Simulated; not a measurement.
# Ba2F16B4, a composed functional: a self-consistent calculation at fixed positions

Program: an electronic-structure code (development build), plane waves with its own PAW datasets. The cell is disordered. It was generated, and needn't be a real material.

## Input

Lengths are in Å, energies in eV and positions fractional. Keys for the starting density, mixing and convergence are left out.

```yaml
crystal:
  lattice:
    - [6.379665, -0.277206, -0.841707]
    - [-1.043781, 6.370857, 0.011518]
    - [0.364218, -0.596915, 7.520579]
  atoms:
    - { symbol: Ba, position: [0.845332, 0.057681, 0.570071] }
    - { symbol: Ba, position: [0.403864, 0.420771, 0.391778] }
    - { symbol: F, position: [0.293029, 0.222039, 0.767717] }
    - { symbol: F, position: [0.824274, 0.049522, 0.977714] }
    - { symbol: F, position: [0.672351, 0.485282, 0.069637] }
    - { symbol: F, position: [0.873423, 0.525737, 0.306289] }
    - { symbol: F, position: [0.003462, 0.854671, 0.010718] }
    - { symbol: F, position: [0.142156, 0.7368, 0.825514] }
    - { symbol: F, position: [0.950308, 0.613053, 0.594241] }
    - { symbol: F, position: [0.40898, 0.764791, 0.964397] }
    - { symbol: F, position: [0.603423, 0.997068, 0.149323] }
    - { symbol: F, position: [0.879345, 0.259353, 0.17826] }
    - { symbol: F, position: [0.713942, 0.759876, 0.22279] }
    - { symbol: F, position: [0.423462, 0.892161, 0.325698] }
    - { symbol: F, position: [0.095942, 0.998081, 0.243021] }
    - { symbol: F, position: [0.703023, 0.753458, 0.973297] }
    - { symbol: F, position: [0.667296, 0.649278, 0.731381] }
    - { symbol: F, position: [0.447105, 0.500239, 0.853302] }
    - { symbol: B, position: [0.874804, 0.481402, 0.849115] }
    - { symbol: B, position: [0.156356, 0.174884, 0.010105] }
    - { symbol: B, position: [0.086181, 0.588447, 0.109798] }
    - { symbol: B, position: [0.552604, 0.178402, 0.935808] }
kpoints:
  mp_grid: { grid: [3, 3, 3], shift: [0.5, 0.5, 0.5] }
magnetization:
  spin_polarized: false
scf:
  occupations: { method: fermi_dirac, width: 0.0569 }
  lower_state_search: "off"
hamiltonian:
  pseudopotentials: { kind: paw }
  xc: { exchange: b88, correlation: pbe }
basis:
  ecutwfc: 420
```

## Result

- Free energy: -25483.0432 eV per cell, -1158.3201 eV per atom (its zero depends on the PAW datasets)
- Energy extrapolated to zero smearing: -25482.9176 eV per cell
- Valence electrons: 144
- k-points at the start of the run: 14
- Spin: not polarised

Electrons near each atom are the smooth valence density's integral over a sphere (radii in Å: Ba 1.40, F 0.96, B 1.15). The spheres may overlap, only waves up to 11 Å⁻¹ are summed, and the values aren't ionic charges.

| Atom | Electrons |
|---|---|
| Ba 1 | 7.24 |
| Ba 2 | 7.24 |
| F 3 | 6.59 |
| F 4 | 6.58 |
| F 5 | 6.58 |
| F 6 | 6.53 |
| F 7 | 6.57 |
| F 8 | 6.51 |
| F 9 | 6.55 |
| F 10 | 6.45 |
| F 11 | 6.51 |
| F 12 | 6.54 |
| F 13 | 6.52 |
| F 14 | 6.56 |
| F 15 | 6.58 |
| F 16 | 6.50 |
| F 17 | 6.59 |
| F 18 | 6.53 |
| B 19 | 1.93 |
| B 20 | 1.88 |
| B 21 | 1.88 |
| B 22 | 1.85 |

Long-wave Fourier components of the smooth valence density, as its integral over the cell times exp(-iG·r), in electrons:

| h k l | d, Å | Re | Im |
|---|---|---|---|
| 0 0 1 | 7.490 | 32.0 | -8.93 |
| 0 1 0 | 6.288 | -0.39 | 21.8 |
| 1 0 0 | 6.276 | 1.31 | 22.3 |
| 0 1 -1 | 5.079 | 10.5 | 22.7 |
| 1 0 -1 | 5.062 | -16.5 | 10.6 |
| 1 -1 0 | 5.001 | 15.2 | -1.41 |
| 1 0 1 | 4.593 | 6.63 | 6.36 |
| 0 1 1 | 4.590 | 4.11 | -2.05 |
| 1 -1 1 | 4.165 | 9.68 | 16.4 |
| 1 -1 -1 | 4.153 | 2.49 | -5.99 |
| 1 1 0 | 4.037 | -1.14 | -6.52 |
| 1 1 -1 | 3.762 | 24.9 | -5.73 |
| 0 0 2 | 3.745 | -7.35 | 3.52 |
| 1 1 1 | 3.376 | -2.15 | 1.50 |

This state isn't known to be the ground state.
